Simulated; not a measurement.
# B2Ca2, a composed functional: a self-consistent calculation at fixed positions

Program: an electronic-structure code (development build), plane waves with its own PAW datasets. The cell is a known structure type with other elements put in, at an estimated volume. It was generated, and needn't be a real material.

## Input

Lengths are in Å, energies in eV and positions fractional. Keys for the starting density, mixing and convergence are left out.

```yaml
crystal:
  lattice:
    - [3.702282, 0.0, 0.0]
    - [1.851141, -4.878652, 0.0]
    - [0.0, 0.0, -3.558967]
  atoms:
    - { symbol: B, position: [0.44, 0.12, 0.75] }
    - { symbol: B, position: [0.56, 0.88, 0.25] }
    - { symbol: Ca, position: [0.146, 0.708, 0.75] }
    - { symbol: Ca, position: [0.854, 0.292, 0.25] }
kpoints:
  mp_grid: { grid: [5, 4, 5], shift: [0.0, 0.0, 0.0] }
magnetization:
  spin_polarized: false
scf:
  occupations: { method: tetrahedron }
  lower_state_search: "off"
hamiltonian:
  pseudopotentials: { kind: paw }
  xc: { exchange: r2scan, correlation: pbe }
basis:
  ecutwfc: 500
```

## Result

- Free energy: -3955.4529 eV per cell, -988.8632 eV per atom (its zero depends on the PAW datasets)
- Valence electrons: 26
- k-points at the start of the run: 33
- Spin: not polarised

Electrons near each atom are the smooth valence density's integral over a sphere (radii in Å: B 1.15, Ca 1.40). The spheres may overlap, only waves up to 11 Å⁻¹ are summed, and the values aren't ionic charges.

| Atom | Electrons |
|---|---|
| B 1 | 2.59 |
| B 2 | 2.59 |
| Ca 3 | 8.63 |
| Ca 4 | 8.63 |

Long-wave Fourier components of the smooth valence density, as its integral over the cell times exp(-iG·r), in electrons:

| h k l | d, Å | Re | Im |
|---|---|---|---|
| 0 1 0 | 4.879 | -0.57 | 0.00 |
| 1 0 0 | 3.462 | 4.41 | 0.00 |
| 1 1 0 | 3.462 | 4.40 | 0.00 |
| 0 1 1 | 2.875 | -8.59 | 0.00 |
| 0 1 -1 | 2.875 | 8.59 | 0.00 |
| 1 0 1 | 2.481 | 8.34 | 0.00 |
| 1 0 -1 | 2.481 | -8.34 | 0.00 |
| 1 1 1 | 2.481 | -8.34 | 0.00 |
| 1 1 -1 | 2.481 | 8.34 | 0.00 |
| 1 2 0 | 2.443 | -9.18 | 0.00 |
| 1 -1 0 | 2.443 | -9.19 | 0.00 |
| 0 2 0 | 2.439 | -8.16 | 0.00 |
| 1 2 1 | 2.014 | -3.41 | 0.00 |
| 1 2 -1 | 2.014 | 3.41 | 0.00 |

This state isn't known to be the ground state.
